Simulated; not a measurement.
# Ba2Zn2P2F2, BLYP +U: a self-consistent calculation at fixed positions

Program: an electronic-structure code (development build), plane waves with its own PAW datasets. The cell is strained, with displaced atoms. It was generated, and needn't be a real material.

## Input

Lengths are in Å, energies in eV and positions fractional. Keys for the starting density, mixing and convergence are left out.

```yaml
crystal:
  lattice:
    - [4.128281, 0.069697, -0.115594]
    - [0.069697, 4.167098, 0.028715]
    - [-0.263026, 0.065339, 9.554034]
  atoms:
    - { symbol: Ba, position: [0.239024, 0.248257, 0.343829] }
    - { symbol: Ba, position: [0.780398, 0.692141, 0.674102] }
    - { symbol: Zn, position: [0.217339, 0.756494, 0.001011] }
    - { symbol: Zn, position: [0.754832, 0.272631, 0.995297] }
    - { symbol: P, position: [0.776083, 0.762106, 0.154409] }
    - { symbol: P, position: [0.226709, 0.229145, 0.844556] }
    - { symbol: F, position: [0.308357, 0.751192, 0.497113] }
    - { symbol: F, position: [0.747283, 0.229694, 0.521883] }
kpoints:
  mp_grid: { grid: [5, 4, 2], shift: [0.5, 0.5, 0.0] }
magnetization:
  spin_polarized: false
scf:
  occupations: { method: fermi_dirac, width: 0.0516 }
  lower_state_search: "off"
hamiltonian:
  pseudopotentials: { kind: paw }
  xc: blyp
  hubbard:
    projectors: all-electron-ortho-atomic
    sites: [{ species: P, l: p, u_eff: 7.14 }]
basis:
  ecutwfc: 420
```

## Result

- Free energy: -21737.6634 eV per cell, -2717.2079 eV per atom (its zero depends on the PAW datasets)
- Energy extrapolated to zero smearing: -21737.6634 eV per cell
- Valence electrons: 68
- k-points at the start of the run: 20
- Spin: not polarised

Electrons near each atom are the smooth valence density's integral over a sphere (radii in Å: Ba 1.40, Zn 1.40, P 1.39, F 0.96). The spheres may overlap, only waves up to 11 Å⁻¹ are summed, and the values aren't ionic charges.

| Atom | Electrons |
|---|---|
| Ba 1 | 7.37 |
| Ba 2 | 7.40 |
| Zn 3 | 11.21 |
| Zn 4 | 11.17 |
| P 5 | 4.72 |
| P 6 | 4.75 |
| F 7 | 6.73 |
| F 8 | 6.73 |

Eigenvalues of the Hubbard occupation matrices (for one spin):

- P 5 3p: 0.82 0.83 0.87
- P 6 3p: 0.82 0.83 0.86

Long-wave Fourier components of the smooth valence density, as its integral over the cell times exp(-iG·r), in electrons:

| h k l | d, Å | Re | Im |
|---|---|---|---|
| 0 0 1 | 9.542 | 5.52 | 1.61 |
| 0 0 2 | 4.771 | 24.2 | -0.43 |
| 0 1 0 | 4.165 | -1.33 | -0.18 |
| 1 0 0 | 4.122 | 2.32 | 0.53 |
| 1 0 -1 | 3.863 | 9.36 | -0.18 |
| 0 1 1 | 3.839 | -2.74 | -0.78 |
| 0 1 -1 | 3.796 | 1.38 | 2.02 |
| 1 0 1 | 3.709 | -0.40 | 0.86 |
| 1 0 -2 | 3.209 | -12.9 | 0.08 |
| 0 0 3 | 3.181 | 9.61 | 1.26 |
| 0 1 2 | 3.161 | 9.75 | 0.72 |
| 0 1 -2 | 3.114 | -8.49 | -1.15 |
| 1 0 2 | 3.036 | 9.99 | -0.72 |
| 1 1 0 | 2.981 | 16.6 | -2.22 |

This state isn't known to be the ground state.
